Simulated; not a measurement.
# Sn4Zn4Ba2, r2SCAN: a self-consistent calculation at fixed positions

Program: an electronic-structure code (development build), plane waves with its own PAW datasets. The cell matches entry 7222661 of the Crystallography Open Database, at 1.017 times its volume per atom.

## Input

Lengths are in Å, energies in eV and positions fractional. Keys for the starting density, mixing and convergence are left out.

```yaml
crystal:
  lattice:
    - [4.715778, 0.0, 0.0]
    - [0.0, 4.715778, 0.0]
    - [0.0, 0.0, 11.392273]
  atoms:
    - { symbol: Sn, position: [0.0, 0.5, 0.866] }
    - { symbol: Sn, position: [0.5, 0.0, 0.134] }
    - { symbol: Zn, position: [0.0, 0.5, 0.614] }
    - { symbol: Zn, position: [0.5, 0.0, 0.386] }
    - { symbol: Ba, position: [0.0, 0.5, 0.248] }
    - { symbol: Ba, position: [0.5, 0.0, 0.752] }
    - { symbol: Sn, position: [0.0, 0.0, 0.5] }
    - { symbol: Sn, position: [0.5, 0.5, 0.5] }
    - { symbol: Zn, position: [0.0, 0.0, 0.0] }
    - { symbol: Zn, position: [0.5, 0.5, 0.0] }
kpoints:
  mp_grid: { grid: [4, 4, 2], shift: [0.5, 0.5, 0.5] }
magnetization:
  spin_polarized: false
scf:
  occupations: { method: fermi_dirac }
  lower_state_search: "off"
hamiltonian:
  pseudopotentials: { kind: paw }
  xc: r2scan
basis:
  ecutwfc: 500
```

## Result

- Free energy: -49390.4629 eV per cell, -4939.0463 eV per atom (its zero depends on the PAW datasets)
- Energy extrapolated to zero smearing: -49390.4107 eV per cell
- Valence electrons: 124
- k-points at the start of the run: 3
- Spin: not polarised

Electrons near each atom are the smooth valence density's integral over a sphere (radii in Å: Sn 1.40, Zn 1.40, Ba 1.40). The spheres may overlap, only waves up to 11 Å⁻¹ are summed, and the values aren't ionic charges.

| Atom | Electrons |
|---|---|
| Sn 1 | 12.31 |
| Sn 2 | 12.31 |
| Zn 3 | 11.36 |
| Zn 4 | 11.36 |
| Ba 5 | 7.41 |
| Ba 6 | 7.41 |
| Sn 7 | 12.39 |
| Sn 8 | 12.39 |
| Zn 9 | 11.12 |
| Zn 10 | 11.12 |

Long-wave Fourier components of the smooth valence density, as its integral over the cell times exp(-iG·r), in electrons:

| h k l | d, Å | Re | Im |
|---|---|---|---|
| 0 0 1 | 11.392 | -2.94 | 0.00 |
| 0 0 2 | 5.696 | 31.0 | 0.00 |
| 0 1 1 | 4.357 | 0.00 | -17.6 |
| 0 1 -1 | 4.357 | 0.00 | 17.6 |
| 1 0 1 | 4.357 | 0.00 | 17.6 |
| 1 0 -1 | 4.357 | 0.00 | -17.6 |
| 0 0 3 | 3.797 | -6.50 | 0.00 |
| 0 1 2 | 3.632 | 0.00 | -0.22 |
| 0 1 -2 | 3.632 | 0.00 | 0.22 |
| 1 0 2 | 3.632 | 0.00 | 0.22 |
| 1 0 -2 | 3.632 | 0.00 | -0.22 |
| 1 1 0 | 3.335 | -7.93 | 0.00 |
| 1 -1 0 | 3.335 | -7.93 | 0.00 |
| 1 1 1 | 3.200 | 1.81 | 0.00 |

This state isn't known to be the ground state.
